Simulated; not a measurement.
# Mg3I6, a composed functional: a self-consistent calculation at fixed positions

Program: an electronic-structure code (development build), plane waves with its own PAW datasets. The cell is a slab in vacuum. It was generated, and needn't be a real material.

## Input

Lengths are in Å, energies in eV and positions fractional. Keys for the starting density, mixing and convergence are left out.

```yaml
crystal:
  lattice:
    - [4.022692, 0.0, 0.0]
    - [0.000812, -6.687268, 0.0]
    - [0.0, 0.0, 18.5736]
  atoms:
    - { symbol: Mg, position: [0.73812, 0.003625, 0.094555] }
    - { symbol: Mg, position: [0.275096, 0.016469, 0.262463] }
    - { symbol: Mg, position: [0.746746, 0.965723, 0.463743] }
    - { symbol: I, position: [0.326811, 0.260844, 0.028304] }
    - { symbol: I, position: [0.748069, 0.243405, 0.203336] }
    - { symbol: I, position: [0.250691, 0.223765, 0.415287] }
    - { symbol: I, position: [0.315502, 0.773559, 0.12996] }
    - { symbol: I, position: [0.810858, 0.704036, 0.360083] }
    - { symbol: I, position: [0.176509, 0.744511, 0.542885] }
kpoints:
  mp_grid: { grid: [5, 3, 1], shift: [0.5, 0.0, 0.0] }
magnetization:
  spin_polarized: false
scf:
  occupations: { method: fermi_dirac }
  lower_state_search: "off"
hamiltonian:
  pseudopotentials: { kind: paw }
  xc: { exchange: { rpbe: 0.69, b88: 0.31 }, correlation: lda }
basis:
  ecutwfc: 420
```

## Result

- Free energy: -51344.6990 eV per cell, -5704.9666 eV per atom (its zero depends on the PAW datasets)
- Energy extrapolated to zero smearing: -51344.6990 eV per cell
- Valence electrons: 132
- k-points at the start of the run: 8
- Spin: not polarised

Electrons near each atom are the smooth valence density's integral over a sphere (radii in Å: Mg 1.40, I 1.40). The spheres may overlap, only waves up to 11 Å⁻¹ are summed, and the values aren't ionic charges.

| Atom | Electrons |
|---|---|
| Mg 1 | 9.20 |
| Mg 2 | 8.75 |
| Mg 3 | 8.95 |
| I 4 | 15.20 |
| I 5 | 15.29 |
| I 6 | 15.21 |
| I 7 | 15.30 |
| I 8 | 15.20 |
| I 9 | 15.18 |

Long-wave Fourier components of the smooth valence density, as its integral over the cell times exp(-iG·r), in electrons:

| h k l | d, Å | Re | Im |
|---|---|---|---|
| 0 0 1 | 18.574 | -10.7 | -65.5 |
| 0 0 2 | 9.287 | 21.9 | -11.9 |
| 0 1 0 | 6.687 | 26.0 | 0.28 |
| 0 1 1 | 6.292 | -7.14 | -37.7 |
| 0 1 -1 | 6.292 | 7.17 | -6.13 |
| 0 0 3 | 6.191 | -13.4 | -24.5 |
| 0 1 2 | 5.427 | 8.72 | -3.86 |
| 0 1 -2 | 5.427 | -4.28 | 9.64 |
| 0 0 4 | 4.643 | -4.49 | -1.84 |
| 0 1 3 | 4.543 | -16.6 | -17.7 |
| 0 1 -3 | 4.543 | -6.89 | -4.94 |
| 1 0 0 | 4.023 | -2.82 | -14.4 |
| 1 0 1 | 3.932 | -12.0 | 2.84 |
| 1 0 -1 | 3.932 | -23.2 | -5.86 |

This state isn't known to be the ground state.
